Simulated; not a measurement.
# O8LiMo2P2, PBE: a self-consistent calculation at fixed positions

Program: an electronic-structure code (development build), plane waves with its own PAW datasets. The cell is a crystal's, with a point defect. It was generated, and needn't be a real material.

## Input

Lengths are in Å, energies in eV and positions fractional. Keys for the starting density, mixing and convergence are left out.

```yaml
crystal:
  lattice:
    - [2.769378, 4.056921, 0.013658]
    - [2.820867, -4.091364, 0.08118]
    - [-0.105747, 0.050363, -6.196999]
  atoms:
    - { symbol: O, position: [0.69018, 0.748116, 0.77928] }
    - { symbol: O, position: [0.299445, 0.26134, 0.228131] }
    - { symbol: O, position: [0.782016, 0.681884, 0.271693] }
    - { symbol: O, position: [0.255093, 0.355321, 0.754421] }
    - { symbol: Li, position: [0.668031, 0.342915, 0.768264] }
    - { symbol: Mo, position: [0.021902, 0.994084, 0.004539] }
    - { symbol: Mo, position: [0.980792, 0.005707, 0.518653] }
    - { symbol: P, position: [0.314496, 0.633122, 0.752083] }
    - { symbol: P, position: [0.664275, 0.366256, 0.239322] }
    - { symbol: O, position: [0.210495, 0.725398, 0.982254] }
    - { symbol: O, position: [0.792048, 0.295434, 0.453056] }
    - { symbol: O, position: [0.782333, 0.264441, 0.038247] }
    - { symbol: O, position: [0.219818, 0.731882, 0.551982] }
kpoints:
  mp_grid: { grid: [4, 4, 3], shift: [0.5, 0.0, 0.0] }
magnetization:
  spin_polarized: false
scf:
  occupations: { method: fermi_dirac }
  lower_state_search: "off"
hamiltonian:
  pseudopotentials: { kind: paw }
  xc: pbe
basis:
  ecutwfc: 420
```

## Result

- Free energy: -16165.6213 eV per cell, -1243.5093 eV per atom (its zero depends on the PAW datasets)
- Energy extrapolated to zero smearing: -16165.4564 eV per cell
- Valence electrons: 89
- k-points at the start of the run: 24
- Spin: not polarised

Electrons near each atom are the smooth valence density's integral over a sphere (radii in Å: O 0.95, Li 1.40, Mo 1.40, P 1.39). The spheres may overlap, only waves up to 11 Å⁻¹ are summed, and the values aren't ionic charges.

| Atom | Electrons |
|---|---|
| O 1 | 5.80 |
| O 2 | 5.79 |
| O 3 | 5.99 |
| O 4 | 6.22 |
| Li 5 | 3.57 |
| Mo 6 | 12.99 |
| Mo 7 | 12.66 |
| P 8 | 10.38 |
| P 9 | 9.46 |
| O 10 | 5.89 |
| O 11 | 5.92 |
| O 12 | 5.97 |
| O 13 | 5.95 |

Long-wave Fourier components of the smooth valence density, as its integral over the cell times exp(-iG·r), in electrons:

| h k l | d, Å | Re | Im |
|---|---|---|---|
| 0 0 1 | 6.194 | 2.15 | 2.99 |
| 0 1 0 | 4.634 | 6.52 | -0.98 |
| 1 0 0 | 4.582 | 19.1 | 1.33 |
| 1 -1 0 | 4.074 | 14.0 | -1.92 |
| 0 1 -1 | 3.779 | 8.39 | 0.57 |
| 1 0 -1 | 3.717 | -8.12 | -1.20 |
| 1 0 1 | 3.651 | 6.37 | -4.14 |
| 0 1 1 | 3.646 | -6.93 | -0.90 |
| 1 -1 1 | 3.429 | -9.59 | -1.99 |
| 1 -1 -1 | 3.378 | 10.8 | -2.01 |
| 0 0 2 | 3.097 | 8.78 | -1.51 |
| 1 1 0 | 2.794 | 19.1 | 1.20 |
| 0 1 -2 | 2.620 | 19.1 | 4.32 |
| 1 0 -2 | 2.588 | 24.7 | 0.85 |

This state isn't known to be the ground state.
